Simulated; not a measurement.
# B2Si4Ni12, PBE: a self-consistent calculation at fixed positions

Program: an electronic-structure code (development build), plane waves with its own PAW datasets. The cell is disordered. It was generated, and needn't be a real material.

## Input

Lengths are in Å, energies in eV and positions fractional. Keys for the starting density, mixing and convergence are left out.

```yaml
crystal:
  lattice:
    - [5.531615, 0.995337, -0.132867]
    - [-0.20802, 5.280828, 0.973959]
    - [1.302416, 0.551459, 6.67749]
  atoms:
    - { symbol: B, position: [0.268023, 0.914616, 0.163363] }
    - { symbol: B, position: [0.281039, 0.746839, 0.692963] }
    - { symbol: Si, position: [0.147003, 0.648928, 0.077559] }
    - { symbol: Si, position: [0.531509, 0.487175, 0.911086] }
    - { symbol: Si, position: [0.420227, 0.888694, 0.883638] }
    - { symbol: Si, position: [0.775661, 0.358552, 0.20287] }
    - { symbol: Ni, position: [0.211804, 0.255092, 0.237069] }
    - { symbol: Ni, position: [0.73302, 0.099043, 0.72751] }
    - { symbol: Ni, position: [0.586757, 0.688242, 0.327993] }
    - { symbol: Ni, position: [0.420476, 0.385617, 0.64645] }
    - { symbol: Ni, position: [0.060384, 0.462742, 0.851371] }
    - { symbol: Ni, position: [0.585153, 0.089496, 0.09756] }
    - { symbol: Ni, position: [0.039329, 0.040053, 0.916846] }
    - { symbol: Ni, position: [0.891184, 0.948342, 0.296232] }
    - { symbol: Ni, position: [0.178432, 0.663866, 0.441009] }
    - { symbol: Ni, position: [0.772103, 0.735292, 0.988612] }
    - { symbol: Ni, position: [0.0905, 0.242713, 0.572036] }
    - { symbol: Ni, position: [0.800161, 0.70727, 0.637428] }
kpoints:
  mp_grid: { grid: [3, 4, 3], shift: [0.5, 0.5, 0.0] }
magnetization:
  spin_polarized: false
scf:
  occupations: { method: fermi_dirac }
  lower_state_search: "off"
hamiltonian:
  pseudopotentials: { kind: paw }
  xc: pbe
basis:
  ecutwfc: 420
```

## Result

- Free energy: -72925.6011 eV per cell, -4051.4223 eV per atom (its zero depends on the PAW datasets)
- Energy extrapolated to zero smearing: -72925.3591 eV per cell
- Valence electrons: 238
- k-points at the start of the run: 18
- Spin: not polarised

Electrons near each atom are the smooth valence density's integral over a sphere (radii in Å: B 1.15, Si 1.40, Ni 1.38). The spheres may overlap, only waves up to 11 Å⁻¹ are summed, and the values aren't ionic charges.

| Atom | Electrons |
|---|---|
| B 1 | 3.39 |
| B 2 | 2.89 |
| Si 3 | 4.79 |
| Si 4 | 4.30 |
| Si 5 | 4.93 |
| Si 6 | 3.99 |
| Ni 7 | 18.15 |
| Ni 8 | 18.22 |
| Ni 9 | 18.01 |
| Ni 10 | 18.23 |
| Ni 11 | 18.42 |
| Ni 12 | 18.57 |
| Ni 13 | 18.50 |
| Ni 14 | 18.24 |
| Ni 15 | 18.30 |
| Ni 16 | 18.92 |
| Ni 17 | 17.90 |
| Ni 18 | 17.90 |

Long-wave Fourier components of the smooth valence density, as its integral over the cell times exp(-iG·r), in electrons:

| h k l | d, Å | Re | Im |
|---|---|---|---|
| 0 0 1 | 6.533 | -1.65 | 9.30 |
| 1 0 0 | 5.508 | 28.0 | 13.0 |
| 0 1 0 | 5.183 | 8.09 | 1.95 |
| 0 1 1 | 4.613 | 41.6 | -22.6 |
| 1 0 1 | 4.568 | -7.58 | 33.6 |
| 1 1 0 | 3.959 | -28.9 | 27.9 |
| 1 0 -1 | 3.927 | 10.1 | 4.15 |
| 1 1 1 | 3.920 | -23.5 | -1.70 |
| 0 1 -1 | 3.668 | 9.37 | 11.3 |
| 1 -1 0 | 3.613 | 46.8 | 33.7 |
| 0 0 2 | 3.267 | -13.8 | -3.10 |
| 1 -1 -1 | 3.248 | -11.4 | -1.75 |
| 0 1 2 | 3.107 | -41.1 | 16.9 |
| 1 -1 1 | 3.083 | -9.49 | -19.7 |

This state isn't known to be the ground state.
